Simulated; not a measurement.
# Au2I6Cs2, a composed functional: a self-consistent calculation at fixed positions

Program: an electronic-structure code (development build), plane waves with its own PAW datasets. The cell is a slab in vacuum. It was generated, and needn't be a real material.

## Input

Lengths are in Å, energies in eV and positions fractional. Keys for the starting density, mixing and convergence are left out.

```yaml
crystal:
  lattice:
    - [7.800746, 0.0, 0.0]
    - [-3.882361, -7.158278, 0.0]
    - [0.0, 0.0, 22.24647657]
  atoms:
    - { symbol: Au, position: [0.063429, 0.958746, 0.38208298] }
    - { symbol: Au, position: [0.681118, 0.300984, 0.5214223] }
    - { symbol: I, position: [0.346045, 0.119703, 0.44557336] }
    - { symbol: I, position: [0.548859, 0.481846, 0.61791702] }
    - { symbol: I, position: [0.072753, 0.489484, 0.6164437] }
    - { symbol: I, position: [0.862218, 0.101561, 0.46248591] }
    - { symbol: I, position: [0.56279, 0.999674, 0.60870394] }
    - { symbol: I, position: [0.84881, 0.569901, 0.47385992] }
    - { symbol: Cs, position: [0.342772, 0.628898, 0.45933342] }
    - { symbol: Cs, position: [0.984537, 0.93255, 0.61003624] }
kpoints:
  mp_grid: { grid: [3, 3, 1], shift: [0.0, 0.0, 0.0] }
magnetization:
  spin_polarized: false
scf:
  occupations: { method: fermi_dirac }
  lower_state_search: "off"
hamiltonian:
  pseudopotentials: { kind: paw }
  xc: { exchange: r2scan, correlation: pbesol }
efield:
  axis: 3
  dipole_correction: true
  amplitude: -0.295
basis:
  ecutwfc: 500
```

## Result

- Free energy: -82977.0551 eV per cell, -8297.7055 eV per atom (its zero depends on the PAW datasets)
- Energy extrapolated to zero smearing: -82976.9978 eV per cell
- Valence electrons: 158
- k-points at the start of the run: 5
- Spin: not polarised

Electrons near each atom are the smooth valence density's integral over a sphere (radii in Å: Au 1.40, I 1.40, Cs 1.40). The spheres may overlap, only waves up to 11 Å⁻¹ are summed, and the values aren't ionic charges.

| Atom | Electrons |
|---|---|
| Au 1 | 17.82 |
| Au 2 | 18.07 |
| I 3 | 15.21 |
| I 4 | 15.02 |
| I 5 | 15.03 |
| I 6 | 15.07 |
| I 7 | 15.08 |
| I 8 | 15.45 |
| Cs 9 | 6.68 |
| Cs 10 | 6.69 |

Long-wave Fourier components of the smooth valence density, as the integral over the cell of the density times exp(-iG·r), in electrons:

| h k l | d, Å | Re | Im |
|---|---|---|---|
| 0 0 1 | 22.247 | -135 | 14.3 |
| 0 0 2 | 11.123 | 76.9 | -16.4 |
| 0 0 3 | 7.415 | -14.9 | 2.37 |
| 0 1 0 | 7.158 | 7.14 | -19.8 |
| 1 0 0 | 6.857 | 6.87 | 18.9 |
| 1 -1 0 | 6.843 | -6.91 | -25.1 |
| 0 1 1 | 6.814 | -3.41 | -1.82 |
| 0 1 -1 | 6.814 | -7.01 | 41.7 |
| 1 0 1 | 6.553 | -15.0 | -36.3 |
| 1 0 -1 | 6.553 | 5.18 | -3.32 |
| 1 -1 1 | 6.540 | -2.03 | 7.75 |
| 1 -1 -1 | 6.540 | 19.7 | 37.8 |
| 0 1 2 | 6.019 | -2.22 | 12.1 |
| 0 1 -2 | 6.019 | 2.34 | -51.9 |

This state isn't known to be the ground state.
